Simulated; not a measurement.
# BeSe, PBE: a self-consistent calculation at fixed positions

Program: an electronic-structure code (development build), plane waves with its own PAW datasets. The cell matches entry 9008837 of the Crystallography Open Database, at 1.002 times its volume per atom.

## Input

Lengths are in Å, energies in eV and positions fractional. Keys for the starting density, mixing and convergence are left out.

```yaml
crystal:
  lattice:
    - [0.0, 2.536281, 2.536281]
    - [2.536281, 0.0, 2.536281]
    - [2.536281, 2.536281, 0.0]
  atoms:
    - { symbol: Be, position: [0.0, 0.0, 0.0] }
    - { symbol: Se, position: [0.25, 0.25, 0.25] }
kpoints:
  mp_grid: { grid: [6, 6, 6], shift: [0.0, 0.0, 0.0] }
magnetization:
  spin_polarized: false
scf:
  occupations: { method: fermi_dirac }
  lower_state_search: "off"
hamiltonian:
  pseudopotentials: { kind: paw }
  xc: pbe
basis:
  ecutwfc: 420
```

## Result

- Free energy: -5563.4008 eV per cell, -2781.7004 eV per atom (its zero depends on the PAW datasets)
- Energy extrapolated to zero smearing: -5563.4008 eV per cell
- Valence electrons: 18
- k-points at the start of the run: 16
- Spin: not polarised

Electrons near each atom are the smooth valence density's integral over a sphere (radii in Å: Be 1.31, Se 1.40). The spheres may overlap, only waves up to 11 Å⁻¹ are summed, and the values aren't ionic charges.

| Atom | Electrons |
|---|---|
| Be 1 | 2.28 |
| Se 2 | 15.32 |

Long-wave Fourier components of the smooth valence density, as its integral over the cell times exp(-iG·r), in electrons:

| h k l | d, Å | Re | Im |
|---|---|---|---|
| 0 0 1 | 2.929 | 0.54 | -10.8 |
| 0 1 0 | 2.929 | 0.54 | -10.8 |
| 1 0 0 | 2.929 | 0.54 | -10.8 |
| 1 1 1 | 2.929 | 0.54 | 10.8 |
| 0 1 1 | 2.536 | -9.35 | 0.00 |
| 1 0 1 | 2.536 | -9.35 | 0.00 |
| 1 1 0 | 2.536 | -9.35 | 0.00 |
| 0 1 -1 | 1.793 | 6.91 | 0.00 |
| 1 0 -1 | 1.793 | 6.91 | 0.00 |
| 1 1 2 | 1.793 | 6.91 | 0.00 |
| 1 2 1 | 1.793 | 6.91 | 0.00 |
| 1 -1 0 | 1.793 | 6.91 | 0.00 |
| 2 1 1 | 1.793 | 6.91 | 0.00 |
| 0 1 2 | 1.529 | -0.11 | 5.70 |

This state isn't known to be the ground state.
